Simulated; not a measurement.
# LaCuSn3, LDA: a self-consistent calculation at fixed positions

Program: an electronic-structure code (development build), plane waves with its own PAW datasets. The cell is a known structure type with other elements put in, at an estimated volume. It was generated, and needn't be a real material.

## Input

Lengths are in Å, energies in eV and positions fractional. Keys for the starting density, mixing and convergence are left out.

```yaml
crystal:
  lattice:
    - [0.0, 4.622303, 0.0]
    - [4.622303, 0.0, 0.0]
    - [2.311152, 2.311152, -5.75921]
  atoms:
    - { symbol: La, position: [0.1486, 0.1486, 0.7028] }
    - { symbol: Cu, position: [0.51808, 0.51808, 0.96384] }
    - { symbol: Sn, position: [0.89842, 0.39842, 0.20316] }
    - { symbol: Sn, position: [0.39842, 0.89842, 0.20316] }
    - { symbol: Sn, position: [0.7444, 0.7444, 0.5112] }
kpoints:
  mp_grid: { grid: [4, 4, 3], shift: [0.0, 0.0, 0.0] }
magnetization:
  spin_polarized: false
scf:
  occupations: { method: tetrahedron }
  lower_state_search: "off"
hamiltonian:
  pseudopotentials: { kind: paw }
  xc: lda
basis:
  ecutwfc: 420
```

## Result

- Free energy: -30271.8800 eV per cell, -6054.3760 eV per atom (its zero depends on the PAW datasets)
- Valence electrons: 72
- k-points at the start of the run: 17
- Spin: not polarised

Electrons near each atom are the smooth valence density's integral over a sphere (radii in Å: La 1.40, Cu 1.40, Sn 1.40). The spheres may overlap, only waves up to 11 Å⁻¹ are summed, and the values aren't ionic charges.

| Atom | Electrons |
|---|---|
| La 1 | 8.15 |
| Cu 2 | 18.58 |
| Sn 3 | 12.34 |
| Sn 4 | 12.34 |
| Sn 5 | 12.43 |

Long-wave Fourier components of the smooth valence density, as its integral over the cell times exp(-iG·r), in electrons:

| h k l | d, Å | Re | Im |
|---|---|---|---|
| 0 0 1 | 5.759 | 9.83 | -10.1 |
| 0 1 0 | 4.290 | -13.0 | 7.22 |
| 0 1 1 | 4.290 | -13.0 | -7.23 |
| 1 0 0 | 4.290 | -13.0 | 7.22 |
| 1 0 1 | 4.290 | -13.0 | -7.23 |
| 1 1 1 | 3.268 | 10.9 | 0.00 |
| 1 -1 0 | 3.268 | 10.9 | 0.00 |
| 0 1 2 | 2.954 | -16.4 | 4.44 |
| 1 0 2 | 2.954 | -16.4 | 4.44 |
| 0 1 -1 | 2.954 | -16.4 | -4.44 |
| 1 0 -1 | 2.954 | -16.4 | -4.44 |
| 0 0 2 | 2.880 | 4.51 | -5.62 |
| 1 1 0 | 2.843 | 0.53 | -22.0 |
| 1 1 2 | 2.843 | 0.53 | 22.0 |

This state isn't known to be the ground state.
